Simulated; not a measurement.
# Te7S12, r2SCAN: a self-consistent calculation at fixed positions

Program: an electronic-structure code (development build), plane waves with its own PAW datasets. The cell is a crystal's, with a point defect. It was generated, and needn't be a real material.

## Input

Lengths are in Å, energies in eV and positions fractional. Keys for the starting density, mixing and convergence are left out.

```yaml
crystal:
  lattice:
    - [-0.411503, 7.816893, -0.065361]
    - [6.852444, -2.322977, -0.128031]
    - [1.019553, 0.036501, -9.849182]
  atoms:
    - { symbol: Te, position: [0.10782, 0.413254, 0.859379] }
    - { symbol: Te, position: [0.607986, 0.41347, 0.853969] }
    - { symbol: Te, position: [0.400552, 0.594015, 0.140428] }
    - { symbol: Te, position: [0.891688, 0.593464, 0.144895] }
    - { symbol: Te, position: [0.300894, 0.230713, 0.554476] }
    - { symbol: Te, position: [0.808564, 0.221855, 0.549416] }
    - { symbol: Te, position: [0.195182, 0.767053, 0.446672] }
    - { symbol: S, position: [0.018356, 0.068785, 0.7202] }
    - { symbol: S, position: [0.512481, 0.061941, 0.722503] }
    - { symbol: S, position: [0.477047, 0.928046, 0.277911] }
    - { symbol: S, position: [0.983341, 0.930307, 0.28535] }
    - { symbol: S, position: [0.384669, 0.55963, 0.663985] }
    - { symbol: S, position: [0.890276, 0.561557, 0.665071] }
    - { symbol: S, position: [0.109014, 0.441717, 0.330312] }
    - { symbol: S, position: [0.610374, 0.437789, 0.341672] }
    - { symbol: S, position: [0.189359, 0.745497, 0.965522] }
    - { symbol: S, position: [0.682782, 0.748807, 0.967925] }
    - { symbol: S, position: [0.313857, 0.254067, 0.032958] }
    - { symbol: S, position: [0.811067, 0.250526, 0.033875] }
kpoints:
  mp_grid: { grid: [3, 3, 2], shift: [0.5, 0.0, 0.5] }
magnetization:
  spin_polarized: false
scf:
  occupations: { method: fermi_dirac }
  lower_state_search: "off"
hamiltonian:
  pseudopotentials: { kind: paw }
  xc: r2scan
basis:
  ecutwfc: 500
```

## Result

- Free energy: -59827.4533 eV per cell, -3148.8133 eV per atom (its zero depends on the PAW datasets)
- Energy extrapolated to zero smearing: -59827.2891 eV per cell
- Valence electrons: 184
- k-points at the start of the run: 9
- Spin: not polarised

Electrons near each atom are the smooth valence density's integral over a sphere (radii in Å: Te 1.40, S 1.32). The spheres may overlap, only waves up to 11 Å⁻¹ are summed, and the values aren't ionic charges.

| Atom | Electrons |
|---|---|
| Te 1 | 13.83 |
| Te 2 | 13.83 |
| Te 3 | 13.84 |
| Te 4 | 13.80 |
| Te 5 | 13.86 |
| Te 6 | 13.78 |
| Te 7 | 13.83 |
| S 8 | 5.13 |
| S 9 | 5.07 |
| S 10 | 5.08 |
| S 11 | 5.01 |
| S 12 | 5.15 |
| S 13 | 5.12 |
| S 14 | 5.16 |
| S 15 | 5.07 |
| S 16 | 5.15 |
| S 17 | 5.16 |
| S 18 | 5.12 |
| S 19 | 5.12 |

Long-wave Fourier components of the smooth valence density, as its integral over the cell times exp(-iG·r), in electrons:

| h k l | d, Å | Re | Im |
|---|---|---|---|
| 0 0 1 | 9.824 | 0.85 | 4.62 |
| 1 0 0 | 7.262 | 4.74 | -13.4 |
| 0 1 0 | 6.670 | -41.8 | -12.2 |
| 1 -1 0 | 6.199 | -11.2 | -4.86 |
| 1 0 1 | 5.993 | -8.62 | 10.3 |
| 0 1 1 | 5.870 | 5.43 | 13.3 |
| 1 0 -1 | 5.697 | -2.29 | 13.1 |
| 1 -1 -1 | 5.420 | 12.9 | 1.12 |
| 0 1 -1 | 5.222 | -58.4 | 12.2 |
| 1 -1 1 | 5.081 | 7.90 | 9.10 |
| 0 0 2 | 4.912 | 9.83 | -7.02 |
| 0 1 2 | 4.215 | 5.37 | -11.1 |
| 1 1 0 | 4.194 | 11.3 | 1.85 |
| 1 0 2 | 4.172 | 9.63 | -5.79 |

This state isn't known to be the ground state.
